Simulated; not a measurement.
# Cs2YBr6Li, PBE with spin-orbit coupling: a self-consistent calculation at fixed positions

Program: an electronic-structure code (development build), plane waves with its own PAW datasets. The cell is a known structure type with other elements put in, then strained and with its atoms displaced. It was generated, and needn't be a real material.

## Input

Lengths are in Å, energies in eV and positions fractional. Keys for the starting density, mixing and convergence are left out.

```yaml
crystal:
  lattice:
    - [0.050805, 5.379213, 5.401147]
    - [5.695764, -0.154701, 5.606652]
    - [5.611196, 5.50015, -0.070132]
  atoms:
    - { symbol: Cs, position: [0.278084, 0.242968, 0.223572] }
    - { symbol: Cs, position: [0.741008, 0.752819, 0.762029] }
    - { symbol: "Y", position: [0.992151, 0.002888, 0.010766] }
    - { symbol: Br, position: [0.78232, 0.270507, 0.201736] }
    - { symbol: Br, position: [0.250394, 0.766646, 0.20873] }
    - { symbol: Br, position: [0.241595, 0.745717, 0.761626] }
    - { symbol: Br, position: [0.74601, 0.251317, 0.742676] }
    - { symbol: Br, position: [0.232222, 0.256889, 0.761897] }
    - { symbol: Br, position: [0.758789, 0.739205, 0.232309] }
    - { symbol: Li, position: [0.467813, 0.506121, 0.512555] }
kpoints:
  mp_grid: { grid: [3, 3, 3], shift: [0.0, 0.0, 0.0] }
magnetization:
  noncollinear: true
  spin_orbit: true
scf:
  occupations: { method: fermi_dirac, width: 0.1497 }
hamiltonian:
  pseudopotentials: { kind: paw_fr }
  xc: pbe
basis:
  ecutwfc: 420
```

## Result

- Free energy: -32123.2051 eV per cell, -3212.3205 eV per atom (its zero depends on the PAW datasets)
- Energy extrapolated to zero smearing: -32123.2051 eV per cell
- Valence electrons: 74
- k-points at the start of the run: 14
- Spin: spinor wavefunctions, with every site's spin moment under 0.01 μB

Electrons near each atom are the smooth valence density's integral over a sphere (radii in Å: Cs 1.40, Y 1.40, Br 1.40, Li 1.40). The spheres may overlap, only waves up to 11 Å⁻¹ are summed, and the values aren't ionic charges.

| Atom | Electrons |
|---|---|
| Cs 1 | 6.68 |
| Cs 2 | 6.68 |
| Y 3 | 8.95 |
| Br 4 | 6.16 |
| Br 5 | 6.19 |
| Br 6 | 6.12 |
| Br 7 | 6.11 |
| Br 8 | 6.14 |
| Br 9 | 6.12 |
| Li 10 | 2.39 |

Long-wave Fourier components of the smooth valence density, as the integral over the cell of the density times exp(-iG·r), in electrons:

| h k l | d, Å | Re | Im |
|---|---|---|---|
| 0 1 0 | 6.593 | 5.90 | -0.07 |
| 0 0 1 | 6.462 | 12.6 | 0.24 |
| 1 1 1 | 6.349 | 5.46 | -0.41 |
| 1 0 0 | 6.273 | 7.14 | -0.03 |
| 0 1 1 | 5.627 | 9.24 | -1.05 |
| 1 1 0 | 5.533 | 8.86 | -1.08 |
| 1 0 1 | 5.512 | 9.32 | -0.55 |
| 0 1 -1 | 4.006 | 9.28 | 0.62 |
| 1 2 1 | 3.993 | 9.45 | 0.16 |
| 1 -1 0 | 3.948 | 9.08 | 0.03 |
| 1 1 2 | 3.927 | 9.59 | -2.75 |
| 1 0 -1 | 3.898 | 9.40 | 0.72 |
| 2 1 1 | 3.811 | 8.92 | -2.31 |
| 0 2 1 | 3.425 | 0.93 | -0.48 |

This state isn't known to be the ground state.
